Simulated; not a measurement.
# As4KClO6, RPBE: a self-consistent calculation at fixed positions

Program: an electronic-structure code (development build), plane waves with its own PAW datasets. The cell is strained, with displaced atoms. It was generated, and needn't be a real material.

## Input

Lengths are in Å, energies in eV and positions fractional. Keys for the starting density, mixing and convergence are left out.

```yaml
crystal:
  lattice:
    - [5.207037, 0.028985, 0.037856]
    - [-2.578417, 4.559537, -0.021105]
    - [0.064098, -0.004257, 8.962542]
  atoms:
    - { symbol: As, position: [0.318631, 0.655573, 0.293317] }
    - { symbol: As, position: [0.668969, 0.337466, 0.296001] }
    - { symbol: As, position: [0.344336, 0.668351, 0.696938] }
    - { symbol: As, position: [0.686939, 0.35098, 0.706313] }
    - { symbol: K, position: [0.002865, 0.006944, 0.001536] }
    - { symbol: Cl, position: [0.999729, 0.994878, 0.506106] }
    - { symbol: O, position: [0.51228, 0.515694, 0.185973] }
    - { symbol: O, position: [0.99562, 0.496, 0.182743] }
    - { symbol: O, position: [0.51556, 0.011055, 0.178521] }
    - { symbol: O, position: [0.500038, 0.516895, 0.822846] }
    - { symbol: O, position: [0.497846, 0.997735, 0.819099] }
    - { symbol: O, position: [0.004575, 0.499131, 0.814685] }
kpoints:
  mp_grid: { grid: [4, 4, 2], shift: [0.5, 0.0, 0.5] }
magnetization:
  spin_polarized: false
scf:
  occupations: { method: fermi_dirac }
  lower_state_search: "off"
hamiltonian:
  pseudopotentials: { kind: paw }
  xc: rpbe
basis:
  ecutwfc: 420
```

## Result

- Free energy: -25489.2765 eV per cell, -2124.1064 eV per atom (its zero depends on the PAW datasets)
- Energy extrapolated to zero smearing: -25489.2765 eV per cell
- Valence electrons: 112
- k-points at the start of the run: 16
- Spin: not polarised

Electrons near each atom are the smooth valence density's integral over a sphere (radii in Å: As 1.40, K 1.40, Cl 1.28, O 0.95). The spheres may overlap, only waves up to 11 Å⁻¹ are summed, and the values aren't ionic charges.

| Atom | Electrons |
|---|---|
| As 1 | 14.94 |
| As 2 | 15.03 |
| As 3 | 14.82 |
| As 4 | 14.82 |
| K 5 | 7.79 |
| Cl 6 | 6.17 |
| O 7 | 5.80 |
| O 8 | 5.82 |
| O 9 | 5.71 |
| O 10 | 5.74 |
| O 11 | 5.69 |
| O 12 | 5.79 |

Long-wave Fourier components of the smooth valence density, as its integral over the cell times exp(-iG·r), in electrons:

| h k l | d, Å | Re | Im |
|---|---|---|---|
| 0 0 1 | 8.962 | -0.01 | -0.05 |
| 0 1 0 | 4.574 | -24.8 | 1.02 |
| 1 0 0 | 4.546 | -21.1 | 1.45 |
| 1 -1 0 | 4.503 | -22.5 | 1.23 |
| 0 0 2 | 4.481 | -48.5 | -1.24 |
| 0 1 -1 | 4.076 | 5.95 | -1.02 |
| 1 0 1 | 4.074 | 2.68 | 0.27 |
| 0 1 1 | 4.072 | 3.42 | -0.41 |
| 1 -1 1 | 4.045 | 2.98 | 0.80 |
| 1 0 -1 | 4.035 | 3.64 | 0.54 |
| 1 -1 -1 | 4.003 | 4.52 | -0.25 |
| 1 0 2 | 3.211 | 31.0 | -1.62 |
| 0 1 -2 | 3.203 | 32.8 | -0.06 |
| 0 1 2 | 3.199 | 35.1 | -0.71 |

This state isn't known to be the ground state.
